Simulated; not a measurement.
# Rh4N8Ce4, r2SCAN: a self-consistent calculation at fixed positions

Program: an electronic-structure code (development build), plane waves with its own PAW datasets. The cell is a known structure type with other elements put in, at an estimated volume. It was generated, and needn't be a real material.

## Input

Lengths are in Å, energies in eV and positions fractional. Keys for the starting density, mixing and convergence are left out.

```yaml
crystal:
  lattice:
    - [3.951032, 0.0, 0.0]
    - [0.0, 3.951032, 0.0]
    - [0.0, 0.0, 15.363168]
  atoms:
    - { symbol: Rh, position: [0.148, 0.1533, 0.594] }
    - { symbol: Rh, position: [0.8467, 0.148, 0.344] }
    - { symbol: Rh, position: [0.852, 0.8467, 0.094] }
    - { symbol: Rh, position: [0.1533, 0.852, 0.844] }
    - { symbol: "N", position: [0.145, 0.165, 0.4605] }
    - { symbol: "N", position: [0.835, 0.145, 0.2105] }
    - { symbol: "N", position: [0.855, 0.835, 0.9605] }
    - { symbol: "N", position: [0.165, 0.855, 0.7105] }
    - { symbol: "N", position: [0.15, 0.647, 0.637] }
    - { symbol: "N", position: [0.353, 0.15, 0.387] }
    - { symbol: "N", position: [0.85, 0.353, 0.137] }
    - { symbol: "N", position: [0.647, 0.85, 0.887] }
    - { symbol: Ce, position: [0.3485, 0.3517, 0.0] }
    - { symbol: Ce, position: [0.6483, 0.3485, 0.75] }
    - { symbol: Ce, position: [0.6515, 0.6483, 0.5] }
    - { symbol: Ce, position: [0.3517, 0.6515, 0.25] }
kpoints:
  mp_grid: { grid: [5, 5, 2], shift: [0.0, 0.0, 0.0] }
magnetization:
  spin_polarized: false
scf:
  occupations: { method: fermi_dirac }
  lower_state_search: standard
hamiltonian:
  pseudopotentials: { kind: paw }
  xc: r2scan
basis:
  ecutwfc: 500
```

## Result

- Free energy: -55102.2953 eV per cell, -3443.8935 eV per atom (its zero depends on the PAW datasets)
- Energy extrapolated to zero smearing: -55101.8281 eV per cell
- Valence electrons: 156
- k-points at the start of the run: 14
- Spin: not polarised

Electrons near each atom are the smooth valence density's integral over a sphere (radii in Å: Rh 1.40, N 1.02, Ce 1.40). The spheres may overlap, only waves up to 11 Å⁻¹ are summed, and the values aren't ionic charges.

| Atom | Electrons |
|---|---|
| Rh 1 | 16.63 |
| Rh 2 | 16.63 |
| Rh 3 | 16.63 |
| Rh 4 | 16.63 |
| N 5 | 5.15 |
| N 6 | 5.15 |
| N 7 | 5.15 |
| N 8 | 5.15 |
| N 9 | 5.14 |
| N 10 | 5.14 |
| N 11 | 5.14 |
| N 12 | 5.14 |
| Ce 13 | 9.29 |
| Ce 14 | 9.29 |
| Ce 15 | 9.29 |
| Ce 16 | 9.29 |

Long-wave Fourier components of the smooth valence density, as its integral over the cell times exp(-iG·r), in electrons:

| h k l | d, Å | Re | Im |
|---|---|---|---|
| 0 1 0 | 3.951 | 23.3 | 0.00 |
| 1 0 0 | 3.951 | 23.3 | 0.00 |
| 0 0 4 | 3.841 | -17.1 | -18.6 |
| 0 1 1 | 3.826 | -11.0 | 24.1 |
| 0 1 -1 | 3.826 | 11.0 | 24.1 |
| 1 0 1 | 3.826 | 24.1 | 11.0 |
| 1 0 -1 | 3.826 | -24.1 | 11.0 |
| 0 1 2 | 3.514 | 0.18 | 8.82 |
| 0 1 -2 | 3.514 | 0.18 | -8.82 |
| 1 0 2 | 3.514 | -0.18 | -8.82 |
| 1 0 -2 | 3.514 | -0.18 | 8.82 |
| 0 1 3 | 3.128 | -1.10 | -19.3 |
| 0 1 -3 | 3.128 | 1.10 | -19.3 |
| 1 0 3 | 3.128 | 19.3 | -1.10 |

This state isn't known to be the ground state.
